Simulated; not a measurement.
# Cd2Cl4, RPBE: a self-consistent calculation at fixed positions

Program: an electronic-structure code (development build), plane waves with its own PAW datasets. The cell is a known structure type with other elements put in, at an estimated volume, with no exact symmetry. It was generated, and needn't be a real material.

## Input

Lengths are in Å, energies in eV and positions fractional. Keys for the starting density, mixing and convergence are left out.

```yaml
crystal:
  lattice:
    - [5.86048313, 3.36044839, -0.01663125]
    - [-1.93041527, 3.32047375, -0.0032445]
    - [1.94337548, 1.1086443, 5.90677695]
  atoms:
    - { symbol: Cd, position: [0.980397, 0.963201, 0.016664] }
    - { symbol: Cd, position: [0.509285, 0.531311, 0.995701] }
    - { symbol: Cl, position: [0.243566, 0.511249, 0.739943] }
    - { symbol: Cl, position: [0.731873, 0.021929, 0.815588] }
    - { symbol: Cl, position: [0.230356, 0.939969, 0.255317] }
    - { symbol: Cl, position: [0.700422, 0.500821, 0.279415] }
kpoints:
  mp_grid: { grid: [3, 5, 3], shift: [0.5, 0.0, 0.0] }
magnetization:
  spin_polarized: false
scf:
  occupations: { method: fermi_dirac }
  lower_state_search: "off"
hamiltonian:
  pseudopotentials: { kind: paw }
  xc: rpbe
basis:
  ecutwfc: 420
```

## Result

- Free energy: -20864.3097 eV per cell, -3477.3849 eV per atom (its zero depends on the PAW datasets)
- Energy extrapolated to zero smearing: -20864.3097 eV per cell
- Valence electrons: 68
- k-points at the start of the run: 23
- Spin: not polarised

Electrons near each atom are the smooth valence density's integral over a sphere (radii in Å: Cd 1.40, Cl 1.28). The spheres may overlap, only waves up to 11 Å⁻¹ are summed, and the values aren't ionic charges.

| Atom | Electrons |
|---|---|
| Cd 1 | 18.56 |
| Cd 2 | 18.68 |
| Cl 3 | 6.18 |
| Cl 4 | 6.34 |
| Cl 5 | 6.21 |
| Cl 6 | 6.22 |

Long-wave Fourier components of the smooth valence density, as its integral over the cell times exp(-iG·r), in electrons:

| h k l | d, Å | Re | Im |
|---|---|---|---|
| 1 0 0 | 6.323 | -1.65 | 2.87 |
| 0 0 1 | 5.912 | 35.8 | -1.85 |
| 1 0 1 | 5.361 | 0.28 | 3.33 |
| 0 1 0 | 3.841 | -0.50 | 7.98 |
| 1 0 -1 | 3.715 | -0.57 | 5.59 |
| 2 0 1 | 3.315 | 25.5 | 0.38 |
| 1 -1 0 | 3.290 | 26.9 | 0.60 |
| 1 1 0 | 3.275 | 30.2 | 2.00 |
| 0 1 -1 | 3.223 | 0.25 | 7.61 |
| 0 1 1 | 3.218 | 4.10 | 3.75 |
| 2 0 0 | 3.162 | 13.0 | -2.56 |
| 1 0 2 | 3.134 | -3.51 | -0.21 |
| 1 -1 1 | 3.131 | 12.4 | -0.13 |
| 1 1 1 | 3.114 | 12.7 | -0.39 |

This state isn't known to be the ground state.
